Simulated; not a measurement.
# BaGd2, a composed functional: a self-consistent calculation at fixed positions

Program: an electronic-structure code (development build), plane waves with its own PAW datasets. The cell is a known structure type with other elements put in, at an estimated volume. It was generated, and needn't be a real material.

## Input

Lengths are in Å, energies in eV and positions fractional. Keys for the starting density, mixing and convergence are left out.

```yaml
crystal:
  lattice:
    - [0.0, 3.63588155, 3.63588155]
    - [3.63588155, 0.0, 3.63588155]
    - [3.63588155, 3.63588155, 0.0]
  atoms:
    - { symbol: Ba, position: [0.0, 0.0, 0.0] }
    - { symbol: Gd, position: [0.25, 0.25, 0.25] }
    - { symbol: Gd, position: [0.75, 0.75, 0.75] }
kpoints:
  mp_grid: { grid: [4, 4, 4], shift: [0.0, 0.0, 0.0] }
magnetization:
  spin_polarized: false
scf:
  occupations: { method: tetrahedron }
  lower_state_search: "off"
hamiltonian:
  pseudopotentials: { kind: paw }
  xc:
    exchange: { pbe: { weight: 1.0, kappa: 0.557, mu: 0.2462 } }
    correlation: pbe
basis:
  ecutwfc: 420
```

## Result

- Free energy: -24652.8239 eV per cell, -8217.6080 eV per atom (its zero depends on the PAW datasets)
- Valence electrons: 46
- k-points at the start of the run: 8
- Spin: not polarised

Electrons near each atom are the smooth valence density's integral over a sphere (radii in Å: Ba 1.40, Gd 1.40). The spheres may overlap, only waves up to 11 Å⁻¹ are summed, and the values aren't ionic charges.

| Atom | Electrons |
|---|---|
| Ba 1 | 7.72 |
| Gd 2 | 16.02 |
| Gd 3 | 16.02 |

Long-wave Fourier components of the smooth valence density, as its integral over the cell times exp(-iG·r), in electrons:

| h k l | d, Å | Re | Im |
|---|---|---|---|
| 0 0 1 | 4.198 | 5.44 | 0.00 |
| 0 1 0 | 4.198 | 5.44 | 0.00 |
| 1 0 0 | 4.198 | 5.44 | 0.00 |
| 1 1 1 | 4.198 | 5.44 | 0.00 |
| 0 1 1 | 3.636 | -19.6 | 0.00 |
| 1 0 1 | 3.636 | -19.6 | 0.00 |
| 1 1 0 | 3.636 | -19.6 | 0.00 |
| 0 1 -1 | 2.571 | 20.6 | 0.00 |
| 1 0 -1 | 2.571 | 20.6 | 0.00 |
| 1 1 2 | 2.571 | 20.6 | 0.00 |
| 1 -1 0 | 2.571 | 20.6 | 0.00 |
| 1 2 1 | 2.571 | 20.6 | 0.00 |
| 2 1 1 | 2.571 | 20.6 | 0.00 |
| 0 1 2 | 2.192 | 1.34 | 0.00 |

A later search on this cell and these settings reached a state 124 meV per atom lower, so the state above isn't the ground state.
